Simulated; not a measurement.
# Co2Cr2Ca2, PBEsol with spin-orbit coupling: a self-consistent calculation at fixed positions

Program: an electronic-structure code (development build), plane waves with its own PAW datasets. The cell is a known structure type with other elements put in, at an estimated volume. It was generated, and needn't be a real material.

## Input

Lengths are in Å, energies in eV and positions fractional. Keys for the starting density, mixing and convergence are left out.

```yaml
crystal:
  lattice:
    - [4.08272273, 0.0, 0.0]
    - [0.0, 4.08272273, 0.0]
    - [0.0, 0.0, 6.82787847]
  atoms:
    - { symbol: Co, position: [0.25, 0.25, 0.7285], spin: 3, spin_axis: [0.0, 0.0, 1.0] }
    - { symbol: Co, position: [0.75, 0.75, 0.2715], spin: -3, spin_axis: [0.0, 0.0, 1.0] }
    - { symbol: Cr, position: [0.75, 0.25, 0.5], spin: 3, spin_axis: [0.0, 0.0, 1.0] }
    - { symbol: Cr, position: [0.25, 0.75, 0.5], spin: -3, spin_axis: [0.0, 0.0, 1.0] }
    - { symbol: Ca, position: [0.25, 0.25, 0.1678] }
    - { symbol: Ca, position: [0.75, 0.75, 0.8322] }
kpoints:
  mp_grid: { grid: [5, 5, 3], shift: [0.5, 0.5, 0.5] }
magnetization:
  noncollinear: true
  spin_orbit: true
scf:
  occupations: { method: fermi_dirac }
hamiltonian:
  pseudopotentials: { kind: paw_fr }
  xc: pbesol
basis:
  ecutwfc: 420
```

## Result

- Free energy: -20469.3531 eV per cell, -3411.5589 eV per atom (its zero depends on the PAW datasets)
- Energy extrapolated to zero smearing: -20469.1869 eV per cell
- Valence electrons: 82
- k-points at the start of the run: 22
- Spin: spinor wavefunctions
- Total spin moment of the cell: about (0.0, 0.0, 0.0) μB

Electrons near each atom are the smooth valence density's integral over a sphere (radii in Å: Co 1.39, Cr 1.40, Ca 1.40). The spheres may overlap, only waves up to 11 Å⁻¹ are summed, and the values aren't ionic charges. The spin moments are the program's own, under a smooth weight round each atom that overlaps its neighbours', so an atom can show some of a neighbour's spin and they needn't add up to the total.

| Atom | Electrons | Spin moment (x, y, z), μB |
|---|---|---|
| Co 1 | 16.55 | 0.00, 0.00, 0.00 |
| Co 2 | 16.55 | 0.00, 0.00, 0.00 |
| Cr 3 | 13.23 | 0.00, 0.00, 2.57 |
| Cr 4 | 13.23 | 0.00, 0.00, -2.57 |
| Ca 5 | 8.57 | 0.00, 0.00, 0.00 |
| Ca 6 | 8.57 | 0.00, 0.00, 0.00 |

Long-wave Fourier components of the smooth valence density, as its integral over the cell times exp(-iG·r), in electrons:

| h k l | d, Å | Re | Im |
|---|---|---|---|
| 0 0 1 | 6.828 | -21.4 | 0.00 |
| 0 1 1 | 3.504 | 15.8 | 0.00 |
| 0 1 -1 | 3.504 | -15.8 | 0.00 |
| 1 0 1 | 3.504 | 15.8 | 0.00 |
| 1 0 -1 | 3.504 | -15.8 | 0.00 |
| 0 0 2 | 3.414 | -12.0 | 0.00 |
| 1 1 0 | 2.887 | -17.3 | 0.00 |
| 1 -1 0 | 2.887 | 17.3 | 0.00 |
| 1 1 1 | 2.659 | -18.9 | 0.00 |
| 1 1 -1 | 2.659 | -18.9 | 0.00 |
| 1 -1 1 | 2.659 | 18.9 | 0.00 |
| 1 -1 -1 | 2.659 | 18.9 | 0.00 |
| 0 1 2 | 2.619 | -14.8 | 0.00 |
| 0 1 -2 | 2.619 | 14.8 | 0.00 |

A later search on this cell and these settings reached a state 1.7 meV per atom lower, so the state above isn't the ground state.
